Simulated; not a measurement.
# ScMn4Be8, r2SCAN: a self-consistent calculation at fixed positions

Program: an electronic-structure code (development build), plane waves with its own PAW datasets. The cell is a known structure type with other elements put in, at an estimated volume. It was generated, and needn't be a real material.

## Input

Lengths are in Å, energies in eV and positions fractional. Keys for the starting density, mixing and convergence are left out.

```yaml
crystal:
  lattice:
    - [0.0, 0.0, 4.626987]
    - [4.009008, -4.009008, 2.313494]
    - [4.009008, 4.009008, -2.313494]
  atoms:
    - { symbol: Sc, position: [0.0, 0.0, 0.0] }
    - { symbol: Mn, position: [0.5, 0.0, 0.5] }
    - { symbol: Mn, position: [0.5, 0.5, 0.0] }
    - { symbol: Mn, position: [0.0, 0.0, 0.5] }
    - { symbol: Mn, position: [0.0, 0.5, 0.0] }
    - { symbol: Be, position: [0.5, 0.781, 0.781] }
    - { symbol: Be, position: [0.281, 0.219, 0.781] }
    - { symbol: Be, position: [0.5, 0.219, 0.219] }
    - { symbol: Be, position: [0.719, 0.781, 0.219] }
    - { symbol: Be, position: [0.0, 0.3378, 0.3378] }
    - { symbol: Be, position: [0.3378, 0.6622, 0.3378] }
    - { symbol: Be, position: [0.0, 0.6622, 0.6622] }
    - { symbol: Be, position: [0.6622, 0.3378, 0.6622] }
kpoints:
  mp_grid: { grid: [5, 3, 3], shift: [0.5, 0.5, 0.5] }
magnetization:
  spin_polarized: false
scf:
  occupations: { method: gaussian, width: 0.013 }
  lower_state_search: "off"
hamiltonian:
  pseudopotentials: { kind: paw }
  xc: r2scan
basis:
  ecutwfc: 500
```

## Result

- Free energy: -18500.7619 eV per cell, -1423.1355 eV per atom (its zero depends on the PAW datasets)
- Energy extrapolated to zero smearing: -18500.7615 eV per cell
- Valence electrons: 87
- k-points at the start of the run: 16
- Spin: not polarised

Electrons near each atom are the smooth valence density's integral over a sphere (radii in Å: Sc 1.40, Mn 1.40, Be 1.31). The spheres may overlap, only waves up to 11 Å⁻¹ are summed, and the values aren't ionic charges.

| Atom | Electrons |
|---|---|
| Sc 1 | 9.50 |
| Mn 2 | 15.03 |
| Mn 3 | 15.03 |
| Mn 4 | 15.03 |
| Mn 5 | 15.03 |
| Be 6 | 2.14 |
| Be 7 | 2.14 |
| Be 8 | 2.14 |
| Be 9 | 2.14 |
| Be 10 | 1.89 |
| Be 11 | 1.89 |
| Be 12 | 1.89 |
| Be 13 | 1.89 |

Long-wave Fourier components of the smooth valence density, as its integral over the cell times exp(-iG·r), in electrons:

| h k l | d, Å | Re | Im |
|---|---|---|---|
| 0 0 1 | 5.670 | 7.32 | 0.00 |
| 0 1 0 | 5.670 | 7.32 | 0.00 |
| 0 1 1 | 4.009 | -39.6 | 0.00 |
| 0 1 -1 | 4.009 | -39.6 | 0.00 |
| 1 1 -1 | 4.008 | 6.30 | 0.00 |
| 1 0 0 | 4.008 | 6.30 | 0.00 |
| 1 0 -1 | 4.008 | 6.30 | 0.00 |
| 1 1 0 | 4.008 | 6.30 | 0.00 |
| 0 0 2 | 2.835 | 43.0 | 0.00 |
| 0 2 0 | 2.835 | 43.0 | 0.00 |
| 1 0 1 | 2.834 | 5.81 | 0.00 |
| 1 1 1 | 2.834 | 5.81 | 0.00 |
| 1 1 -2 | 2.834 | 5.81 | 0.00 |
| 1 -1 -1 | 2.834 | 5.81 | 0.00 |

This state isn't known to be the ground state.
